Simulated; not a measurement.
# ZnPtC6N6, a composed functional: a self-consistent calculation at fixed positions

Program: an electronic-structure code (development build), plane waves with its own PAW datasets. The cell is strained, with displaced atoms. It was generated, and needn't be a real material.

## Input

Lengths are in Å, energies in eV and positions fractional. Keys for the starting density, mixing and convergence are left out.

```yaml
crystal:
  lattice:
    - [-0.16577034, 5.33168695, 5.19638198]
    - [5.39296915, -0.10736261, 5.13797424]
    - [5.4860194, 5.36632945, -0.20041285]
  atoms:
    - { symbol: Zn, position: [0.50402208, 0.49781957, 0.4967092] }
    - { symbol: Pt, position: [0.98779803, 0.01255299, 0.99955304] }
    - { symbol: C, position: [0.18937452, 0.19327163, 0.80773312] }
    - { symbol: C, position: [0.8055986, 0.81785708, 0.19342819] }
    - { symbol: C, position: [0.80027644, 0.2011582, 0.20097846] }
    - { symbol: C, position: [0.20346908, 0.80013291, 0.80751302] }
    - { symbol: C, position: [0.19476828, 0.81029709, 0.18742507] }
    - { symbol: C, position: [0.80381297, 0.20058844, 0.7988161] }
    - { symbol: "N", position: [0.30947772, 0.28954911, 0.69808027] }
    - { symbol: "N", position: [0.69780649, 0.71027901, 0.29200772] }
    - { symbol: "N", position: [0.71408624, 0.28828428, 0.29350167] }
    - { symbol: "N", position: [0.30935893, 0.68752794, 0.70512261] }
    - { symbol: "N", position: [0.29404138, 0.69390896, 0.30651469] }
    - { symbol: "N", position: [0.70199459, 0.30142331, 0.68896971] }
kpoints:
  mp_grid: { grid: [3, 3, 3], shift: [0.0, 0.5, 0.0] }
magnetization:
  spin_polarized: false
scf:
  occupations: { method: fermi_dirac }
  lower_state_search: "off"
hamiltonian:
  pseudopotentials: { kind: paw }
  xc: { exchange: { rpbe: 0.27, b88: 0.73 }, correlation: vwn5 }
basis:
  ecutwfc: 420
```

## Result

- Free energy: -19897.1132 eV per cell, -1421.2224 eV per atom (its zero depends on the PAW datasets)
- Energy extrapolated to zero smearing: -19897.1132 eV per cell
- Valence electrons: 84
- k-points at the start of the run: 14
- Spin: not polarised

Electrons near each atom are the smooth valence density's integral over a sphere (radii in Å: Zn 1.40, Pt 1.40, C 1.06, N 1.02). The spheres may overlap, only waves up to 11 Å⁻¹ are summed, and the values aren't ionic charges.

| Atom | Electrons |
|---|---|
| Zn 1 | 11.26 |
| Pt 2 | 17.37 |
| C 3 | 4.74 |
| C 4 | 4.82 |
| C 5 | 5.32 |
| C 6 | 4.44 |
| C 7 | 4.49 |
| C 8 | 4.69 |
| N 9 | 5.38 |
| N 10 | 5.41 |
| N 11 | 5.79 |
| N 12 | 5.25 |
| N 13 | 5.26 |
| N 14 | 5.38 |

Long-wave Fourier components of the smooth valence density, as its integral over the cell times exp(-iG·r), in electrons:

| h k l | d, Å | Re | Im |
|---|---|---|---|
| 0 0 1 | 6.357 | 3.48 | -0.29 |
| 1 0 0 | 6.297 | 3.24 | 1.76 |
| 0 1 0 | 6.210 | 3.75 | -1.85 |
| 1 1 1 | 6.045 | 3.82 | -0.39 |
| 0 1 1 | 5.517 | 43.9 | -0.87 |
| 1 0 1 | 5.401 | 44.2 | 0.00 |
| 1 1 0 | 5.261 | 43.8 | 0.07 |
| 1 0 -1 | 3.903 | 14.1 | 1.02 |
| 1 -1 0 | 3.887 | 13.9 | 2.59 |
| 1 1 2 | 3.832 | 14.4 | 0.15 |
| 0 1 -1 | 3.821 | 14.5 | 0.23 |
| 1 2 1 | 3.719 | 13.8 | -0.62 |
| 2 1 1 | 3.719 | 14.4 | -0.30 |
| 1 -1 -1 | 3.356 | 3.03 | 1.63 |

This state isn't known to be the ground state.
